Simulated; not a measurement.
# Ba4W2Ni2O12, PBE +U: a self-consistent calculation at fixed positions

Program: an electronic-structure code (development build), plane waves with its own PAW datasets. The cell matches entry 1541639 of the Crystallography Open Database, at 1.033 times its volume per atom.

## Input

Lengths are in Å, energies in eV and positions fractional. Keys for the starting density, mixing and convergence are left out.

```yaml
crystal:
  lattice:
    - [4.07594872, 8.15189743, 4.07594872]
    - [4.07594872, 0.0, 4.07594872]
    - [-4.07594872, 0.0, 4.07594872]
  atoms:
    - { symbol: Ba, position: [0.25, 0.25, 0.0] }
    - { symbol: Ba, position: [0.75, 0.25, 0.5] }
    - { symbol: Ba, position: [0.25, 0.75, 0.5] }
    - { symbol: Ba, position: [0.75, 0.75, 0.0] }
    - { symbol: W, position: [0.0, 0.0, 0.0], spin: 1.0 }
    - { symbol: W, position: [0.5, 0.0, 0.5], spin: -1.0 }
    - { symbol: Ni, position: [0.0, 0.5, 0.5], spin: 2.0 }
    - { symbol: Ni, position: [0.5, 0.5, 0.0], spin: -2.0 }
    - { symbol: O, position: [0.0, 0.247, 0.753] }
    - { symbol: O, position: [0.5, 0.247, 0.253] }
    - { symbol: O, position: [0.247, 0.753, 0.0] }
    - { symbol: O, position: [0.747, 0.753, 0.5] }
    - { symbol: O, position: [0.0, 0.753, 0.247] }
    - { symbol: O, position: [0.5, 0.753, 0.747] }
    - { symbol: O, position: [0.253, 0.247, 0.5] }
    - { symbol: O, position: [0.753, 0.247, 0.0] }
    - { symbol: O, position: [0.0, 0.247, 0.247] }
    - { symbol: O, position: [0.5, 0.247, 0.747] }
    - { symbol: O, position: [0.0, 0.753, 0.753] }
    - { symbol: O, position: [0.5, 0.753, 0.253] }
kpoints:
  mp_grid: { grid: [3, 4, 3], shift: [0.5, 0.0, 0.0] }
magnetization:
  spin_polarized: true
scf:
  occupations: { method: fermi_dirac }
hamiltonian:
  pseudopotentials: { kind: paw }
  xc: pbe
  hubbard:
    projectors: all-electron-ortho-atomic
    sites:
      - { species: Ni, l: d, u_eff: 3.62 }
      - { species: O, l: p, u_eff: 6.22 }
basis:
  ecutwfc: 420
```

## Result

- Free energy: -63043.6230 eV per cell, -3152.1812 eV per atom (its zero depends on the PAW datasets)
- Energy extrapolated to zero smearing: -63043.6230 eV per cell
- Valence electrons: 176
- k-points at the start of the run: 14
- Spin: collinear
- Total spin moment of the cell: about 0.0 μB

Electrons near each atom are the smooth valence density's integral over a sphere (radii in Å: Ba 1.40, W 1.40, Ni 1.38, O 0.95). The spheres may overlap, only waves up to 11 Å⁻¹ are summed, and the values aren't ionic charges. The spin moments are the program's own, from other spheres that don't overlap.

| Atom | Electrons | Spin moment, μB |
|---|---|---|
| Ba 1 | 7.39 | 0.00 |
| Ba 2 | 7.39 | 0.00 |
| Ba 3 | 7.39 | 0.00 |
| Ba 4 | 7.39 | 0.00 |
| W 5 | 12.55 | 0.00 |
| W 6 | 12.55 | 0.00 |
| Ni 7 | 17.54 | 1.75 |
| Ni 8 | 17.54 | -1.75 |
| O 9 | 5.76 | 0.04 |
| O 10 | 5.76 | -0.04 |
| O 11 | 5.76 | -0.04 |
| O 12 | 5.76 | 0.04 |
| O 13 | 5.76 | 0.04 |
| O 14 | 5.76 | -0.04 |
| O 15 | 5.76 | 0.04 |
| O 16 | 5.76 | -0.04 |
| O 17 | 5.76 | 0.04 |
| O 18 | 5.76 | -0.04 |
| O 19 | 5.76 | 0.04 |
| O 20 | 5.76 | -0.04 |

Long-wave Fourier components of the smooth valence density, as its integral over the cell times exp(-iG·r), in electrons:

| h k l | d, Å | Re | Im |
|---|---|---|---|
| 0 1 0 | 4.707 | -9.93 | 0.00 |
| 1 0 1 | 4.707 | -9.93 | 0.00 |
| 2 1 0 | 4.707 | -9.93 | 0.00 |
| 1 0 -1 | 4.707 | -9.93 | 0.00 |
| 1 1 1 | 4.076 | 48.0 | 0.00 |
| 1 1 -1 | 4.076 | 48.0 | 0.00 |
| 2 0 0 | 4.076 | 48.0 | 0.00 |
| 0 0 2 | 2.882 | 34.5 | 0.00 |
| 2 2 0 | 2.882 | 34.5 | 0.00 |
| 1 -1 1 | 2.882 | 34.5 | 0.00 |
| 3 1 1 | 2.882 | 34.5 | 0.00 |
| 3 1 -1 | 2.882 | 34.5 | 0.00 |
| 1 -1 -1 | 2.882 | 34.5 | 0.00 |
| 3 2 -1 | 2.458 | -13.5 | 0.00 |

This state isn't known to be the ground state.
